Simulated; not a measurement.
# KErS2, a composed functional +U: a self-consistent calculation at fixed positions

Program: an electronic-structure code (development build), plane waves with its own PAW datasets. The cell is a known structure type with other elements put in, at an estimated volume. It was generated, and needn't be a real material.

## Input

Lengths are in Å, energies in eV and positions fractional. Keys for the starting density, mixing and convergence are left out.

```yaml
crystal:
  lattice:
    - [4.142213, 0.0, 0.0]
    - [-2.071107, 3.587264, 0.0]
    - [-2.071107, 1.195755, 7.264118]
  atoms:
    - { symbol: K, position: [0.0, 0.0, 0.0] }
    - { symbol: Er, position: [0.5, 0.5, 0.5] }
    - { symbol: S, position: [0.23595, 0.76405, 0.70785] }
    - { symbol: S, position: [0.76405, 0.23595, 0.29215] }
kpoints:
  mp_grid: { grid: [5, 5, 3], shift: [0.5, 0.5, 0.0] }
magnetization:
  spin_polarized: false
scf:
  occupations: { method: fermi_dirac }
hamiltonian:
  pseudopotentials: { kind: paw }
  xc: { exchange: rpw86, correlation: lda }
  hubbard:
    projectors: all-electron-ortho-atomic
    sites: [{ species: Er, l: f, u_eff: 5.23 }]
basis:
  ecutwfc: 420
```

## Result

- Free energy: -15680.5193 eV per cell, -3920.1298 eV per atom (its zero depends on the PAW datasets)
- Energy extrapolated to zero smearing: -15680.4572 eV per cell
- Valence electrons: 43
- k-points at the start of the run: 24
- Spin: not polarised

Electrons near each atom are the smooth valence density's integral over a sphere (radii in Å: K 1.40, Er 1.40, S 1.32). The spheres may overlap, only waves up to 11 Å⁻¹ are summed, and the values aren't ionic charges.

| Atom | Electrons |
|---|---|
| K 1 | 7.86 |
| Er 2 | 19.92 |
| S 3 | 5.37 |
| S 4 | 5.37 |

Eigenvalues of the Hubbard occupation matrices (for one spin):

- Er 2 4f: 0.01 0.81 0.99 1.00 1.00 1.00 1.00

Long-wave Fourier components of the smooth valence density, as its integral over the cell times exp(-iG·r), in electrons:

| h k l | d, Å | Re | Im |
|---|---|---|---|
| 0 0 1 | 7.264 | -15.0 | 0.00 |
| 0 0 2 | 3.632 | 15.8 | 0.00 |
| 1 0 0 | 3.540 | -9.55 | 0.00 |
| 0 1 0 | 3.540 | -9.55 | 0.00 |
| 1 -1 -1 | 3.540 | -9.55 | 0.00 |
| 1 0 -1 | 3.407 | 14.8 | 0.00 |
| 1 -1 0 | 3.407 | 14.8 | 0.00 |
| 0 1 1 | 3.407 | 14.8 | 0.00 |
| 1 0 1 | 2.996 | 24.7 | 0.00 |
| 1 -1 -2 | 2.996 | 24.7 | 0.00 |
| 0 1 -1 | 2.996 | 24.7 | 0.00 |
| 0 1 2 | 2.770 | -7.09 | 0.00 |
| 1 0 -2 | 2.770 | -7.09 | 0.00 |
| 1 -1 1 | 2.770 | -7.10 | 0.00 |

This state isn't known to be the ground state.
